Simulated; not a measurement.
# Ba3SnO, PBE with spin-orbit coupling: a self-consistent calculation at fixed positions

Program: an electronic-structure code (development build), plane waves with its own PAW datasets. The cell matches entry 1525465 of the Crystallography Open Database, at 1.040 times its volume per atom.

## Input

Lengths are in Å, energies in eV and positions fractional. Keys for the starting density, mixing and convergence are left out.

```yaml
crystal:
  lattice:
    - [5.518856, 0.0, 0.0]
    - [0.0, 5.518856, 0.0]
    - [0.0, 0.0, 5.518856]
  atoms:
    - { symbol: Ba, position: [0.5, 0.0, 0.0] }
    - { symbol: Ba, position: [0.0, 0.5, 0.0] }
    - { symbol: Ba, position: [0.0, 0.0, 0.5] }
    - { symbol: Sn, position: [0.5, 0.5, 0.5] }
    - { symbol: O, position: [0.0, 0.0, 0.0] }
kpoints:
  mp_grid: { grid: [3, 3, 3], shift: [0.5, 0.5, 0.5] }
magnetization:
  noncollinear: true
  spin_orbit: true
scf:
  occupations: { method: cold, width: 0.1375 }
hamiltonian:
  pseudopotentials: { kind: paw_fr }
  xc: pbe
basis:
  ecutwfc: 420
```

## Result

- Free energy: -24461.3869 eV per cell, -4892.2774 eV per atom (its zero depends on the PAW datasets)
- Energy extrapolated to zero smearing: -24461.3869 eV per cell
- Valence electrons: 50
- k-points at the start of the run: 4
- Spin: spinor wavefunctions, with every site's spin moment under 0.01 μB

Electrons near each atom are the smooth valence density's integral over a sphere (radii in Å: Ba 1.40, Sn 1.40, O 0.95). The spheres may overlap, only waves up to 11 Å⁻¹ are summed, and the values aren't ionic charges.

| Atom | Electrons |
|---|---|
| Ba 1 | 7.38 |
| Ba 2 | 7.38 |
| Ba 3 | 7.38 |
| Sn 4 | 12.19 |
| O 5 | 5.58 |

Long-wave Fourier components of the smooth valence density, as its integral over the cell times exp(-iG·r), in electrons:

| h k l | d, Å | Re | Im |
|---|---|---|---|
| 0 0 1 | 5.519 | 0.66 | 0.00 |
| 0 1 0 | 5.519 | 0.66 | 0.00 |
| 1 0 0 | 5.519 | 0.66 | 0.00 |
| 0 1 1 | 3.902 | 10.2 | 0.00 |
| 0 1 -1 | 3.902 | 10.2 | 0.00 |
| 1 0 1 | 3.902 | 10.2 | 0.00 |
| 1 0 -1 | 3.902 | 10.2 | 0.00 |
| 1 1 0 | 3.902 | 10.2 | 0.00 |
| 1 -1 0 | 3.902 | 10.2 | 0.00 |
| 1 1 1 | 3.186 | -15.1 | 0.00 |
| 1 1 -1 | 3.186 | -15.1 | 0.00 |
| 1 -1 1 | 3.186 | -15.1 | 0.00 |
| 1 -1 -1 | 3.186 | -15.1 | 0.00 |
| 0 0 2 | 2.759 | 20.6 | 0.00 |

This state isn't known to be the ground state.
